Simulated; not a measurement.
# ZnCl2, PBE: a self-consistent calculation at fixed positions

Program: an electronic-structure code (development build), plane waves with its own PAW datasets. The cell is a known structure type with other elements put in, then strained and with its atoms displaced. It was generated, and needn't be a real material.

## Input

Lengths are in Å, energies in eV and positions fractional. Keys for the starting density, mixing and convergence are left out.

```yaml
crystal:
  lattice:
    - [3.729121, 0.080751, -0.001981]
    - [-1.794628, 3.291863, -0.010212]
    - [-0.049776, -2.242091, 5.95636]
  atoms:
    - { symbol: Zn, position: [0.023494, 0.020015, 0.053335] }
    - { symbol: Cl, position: [0.173266, 0.429381, 0.738178] }
    - { symbol: Cl, position: [0.840092, 0.546139, 0.221041] }
kpoints:
  mp_grid: { grid: [6, 6, 3], shift: [0.5, 0.0, 0.0] }
magnetization:
  spin_polarized: false
scf:
  occupations: { method: fermi_dirac }
  lower_state_search: "off"
hamiltonian:
  pseudopotentials: { kind: paw }
  xc: pbe
basis:
  ecutwfc: 420
```

## Result

- Free energy: -5480.4763 eV per cell, -1826.8254 eV per atom (its zero depends on the PAW datasets)
- Energy extrapolated to zero smearing: -5480.4763 eV per cell
- Valence electrons: 26
- k-points at the start of the run: 54
- Spin: not polarised

Electrons near each atom are the smooth valence density's integral over a sphere (radii in Å: Zn 1.40, Cl 1.28). The spheres may overlap, only waves up to 11 Å⁻¹ are summed, and the values aren't ionic charges.

| Atom | Electrons |
|---|---|
| Zn 1 | 11.04 |
| Cl 2 | 6.12 |
| Cl 3 | 6.26 |

Long-wave Fourier components of the smooth valence density, as its integral over the cell times exp(-iG·r), in electrons:

| h k l | d, Å | Re | Im |
|---|---|---|---|
| 0 0 1 | 5.949 | 10.6 | -3.19 |
| 0 1 -1 | 3.277 | 5.26 | 1.99 |
| 1 0 0 | 3.255 | 12.5 | -1.46 |
| 1 -1 0 | 3.143 | 7.34 | -0.04 |
| 0 1 0 | 3.113 | 1.53 | -1.58 |
| 1 0 -1 | 3.110 | 2.33 | 2.64 |
| 1 -1 1 | 3.010 | 0.82 | -3.00 |
| 0 0 2 | 2.974 | -0.08 | -6.93 |
| 0 1 -2 | 2.677 | 11.8 | 3.16 |
| 1 0 1 | 2.655 | 12.0 | -3.25 |
| 1 -1 -1 | 2.594 | 12.5 | 1.10 |
| 1 0 -2 | 2.433 | 3.60 | 4.57 |
| 0 1 1 | 2.427 | 7.99 | -3.00 |
| 1 -1 2 | 2.383 | 5.76 | -4.65 |

This state isn't known to be the ground state.
